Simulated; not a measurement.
# Br6Na2Ta, PBE: a self-consistent calculation at fixed positions

Program: an electronic-structure code (development build), plane waves with its own PAW datasets. The cell is a known structure type with other elements put in, then strained and with its atoms displaced. It was generated, and needn't be a real material.

## Input

Lengths are in Å, energies in eV and positions fractional. Keys for the starting density, mixing and convergence are left out.

```yaml
crystal:
  lattice:
    - [-0.010347, 5.224207, 5.213481]
    - [5.179913, 0.013198, 5.189936]
    - [5.218599, 5.239348, -0.025488]
  atoms:
    - { symbol: Br, position: [0.729198, 0.226702, 0.263366] }
    - { symbol: Br, position: [0.272194, 0.760043, 0.237759] }
    - { symbol: Br, position: [0.275835, 0.724147, 0.796317] }
    - { symbol: Br, position: [0.748142, 0.226453, 0.753851] }
    - { symbol: Br, position: [0.24006, 0.273254, 0.712003] }
    - { symbol: Br, position: [0.739858, 0.758211, 0.268121] }
    - { symbol: Na, position: [0.260718, 0.231026, 0.243328] }
    - { symbol: Na, position: [0.77075, 0.745228, 0.71557] }
    - { symbol: Ta, position: [0.995068, 0.972739, 0.998513] }
kpoints:
  mp_grid: { grid: [3, 3, 3], shift: [0.5, 0.0, 0.5] }
magnetization:
  spin_polarized: false
scf:
  occupations: { method: cold, width: 0.0782 }
  lower_state_search: "off"
hamiltonian:
  pseudopotentials: { kind: paw }
  xc: pbe
total_charge: 1
basis:
  ecutwfc: 420
```

## Result

- Free energy: -29617.4938 eV per cell, -3290.8326 eV per atom (its zero depends on the PAW datasets)
- Energy extrapolated to zero smearing: -29617.4938 eV per cell
- Valence electrons: 72
- k-points at the start of the run: 14
- Spin: not polarised

Electrons near each atom are the smooth valence density's integral over a sphere (radii in Å: Br 1.40, Na 1.40, Ta 1.40). The spheres may overlap, only waves up to 11 Å⁻¹ are summed, and the values aren't ionic charges.

| Atom | Electrons |
|---|---|
| Br 1 | 6.02 |
| Br 2 | 6.01 |
| Br 3 | 6.12 |
| Br 4 | 6.04 |
| Br 5 | 5.99 |
| Br 6 | 6.08 |
| Na 7 | 8.03 |
| Na 8 | 8.04 |
| Ta 9 | 10.86 |

Long-wave Fourier components of the smooth valence density, as its integral over the cell times exp(-iG·r), in electrons:

| h k l | d, Å | Re | Im |
|---|---|---|---|
| 0 0 1 | 6.052 | 8.85 | -0.48 |
| 1 0 0 | 6.029 | 8.52 | 0.30 |
| 1 1 1 | 6.013 | 13.1 | 1.81 |
| 0 1 0 | 5.992 | 11.6 | 1.74 |
| 1 0 1 | 5.225 | 4.04 | -0.38 |
| 1 1 0 | 5.214 | 4.26 | 3.97 |
| 0 1 1 | 5.204 | 4.94 | -0.69 |
| 1 0 -1 | 3.701 | 13.7 | -5.06 |
| 1 1 2 | 3.697 | 13.8 | 7.15 |
| 0 1 -1 | 3.692 | 13.7 | 4.20 |
| 2 1 1 | 3.690 | 13.5 | 1.30 |
| 1 -1 0 | 3.677 | 13.9 | -0.21 |
| 1 2 1 | 3.666 | 13.4 | 5.57 |
| 1 0 2 | 3.157 | 8.33 | -0.57 |

This state isn't known to be the ground state.
